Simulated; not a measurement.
# O2Mg4Cr4Bi4, r2SCAN: a self-consistent calculation at fixed positions

Program: an electronic-structure code (development build), plane waves with its own PAW datasets. The cell is a known structure type with other elements put in, at an estimated volume. It was generated, and needn't be a real material.

## Input

Lengths are in Å, energies in eV and positions fractional. Keys for the starting density, mixing and convergence are left out.

```yaml
crystal:
  lattice:
    - [2.14798175, 3.72041271, 0.0]
    - [-2.14798175, 3.72041271, 0.0]
    - [0.0, 0.0, 17.97542472]
  atoms:
    - { symbol: O, position: [0.3333, 0.3334, 0.75] }
    - { symbol: O, position: [0.6666, 0.6667, 0.25] }
    - { symbol: Mg, position: [0.0, 0.0, 0.0] }
    - { symbol: Mg, position: [0.0, 0.0, 0.5] }
    - { symbol: Cr, position: [0.3333, 0.3334, 0.6499] }
    - { symbol: Cr, position: [0.6666, 0.6667, 0.1499] }
    - { symbol: Cr, position: [0.3333, 0.3334, 0.8501] }
    - { symbol: Cr, position: [0.6667, 0.6667, 0.3501] }
    - { symbol: Bi, position: [0.3333, 0.3334, 0.3883] }
    - { symbol: Bi, position: [0.6666, 0.6667, 0.8883] }
    - { symbol: Bi, position: [0.3333, 0.3334, 0.1117] }
    - { symbol: Bi, position: [0.6667, 0.6667, 0.6117] }
    - { symbol: Mg, position: [0.0, 0.0, 0.25] }
    - { symbol: Mg, position: [0.0, 0.0, 0.75] }
kpoints:
  mp_grid: { grid: [5, 5, 1], shift: [0.0, 0.0, 0.5] }
magnetization:
  spin_polarized: false
scf:
  occupations: { method: fermi_dirac }
  lower_state_search: "off"
hamiltonian:
  pseudopotentials: { kind: paw }
  xc: r2scan
basis:
  ecutwfc: 500
```

## Result

- Free energy: -72010.4773 eV per cell, -5143.6055 eV per atom (its zero depends on the PAW datasets)
- Energy extrapolated to zero smearing: -72010.1869 eV per cell
- Valence electrons: 168
- k-points at the start of the run: 13
- Spin: not polarised

Electrons near each atom are the smooth valence density's integral over a sphere (radii in Å: O 0.95, Mg 1.40, Cr 1.40, Bi 1.40). The spheres may overlap, only waves up to 11 Å⁻¹ are summed, and the values aren't ionic charges.

| Atom | Electrons |
|---|---|
| O 1 | 5.76 |
| O 2 | 5.76 |
| Mg 3 | 8.64 |
| Mg 4 | 8.64 |
| Cr 5 | 13.91 |
| Cr 6 | 13.91 |
| Cr 7 | 13.91 |
| Cr 8 | 13.91 |
| Bi 9 | 13.14 |
| Bi 10 | 13.14 |
| Bi 11 | 13.14 |
| Bi 12 | 13.14 |
| Mg 13 | 8.71 |
| Mg 14 | 8.71 |

Long-wave Fourier components of the smooth valence density, as its integral over the cell times exp(-iG·r), in electrons:

| h k l | d, Å | Re | Im |
|---|---|---|---|
| 0 0 2 | 8.988 | -18.7 | 0.00 |
| 0 0 4 | 4.494 | -36.1 | 0.00 |
| 0 1 0 | 3.720 | -14.9 | 0.01 |
| 1 0 0 | 3.720 | -14.9 | -0.01 |
| 1 1 0 | 3.720 | -14.9 | 0.01 |
| 0 1 1 | 3.643 | 16.6 | -0.01 |
| 0 1 -1 | 3.643 | -16.6 | 0.01 |
| 1 0 1 | 3.643 | 16.6 | 0.00 |
| 1 0 -1 | 3.643 | -16.6 | -0.01 |
| 1 1 1 | 3.643 | -16.6 | 0.00 |
| 1 1 -1 | 3.643 | 16.6 | -0.01 |
| 0 1 2 | 3.438 | 7.94 | 0.00 |
| 0 1 -2 | 3.438 | 7.94 | 0.00 |
| 1 0 2 | 3.438 | 7.93 | 0.00 |

This state isn't known to be the ground state.
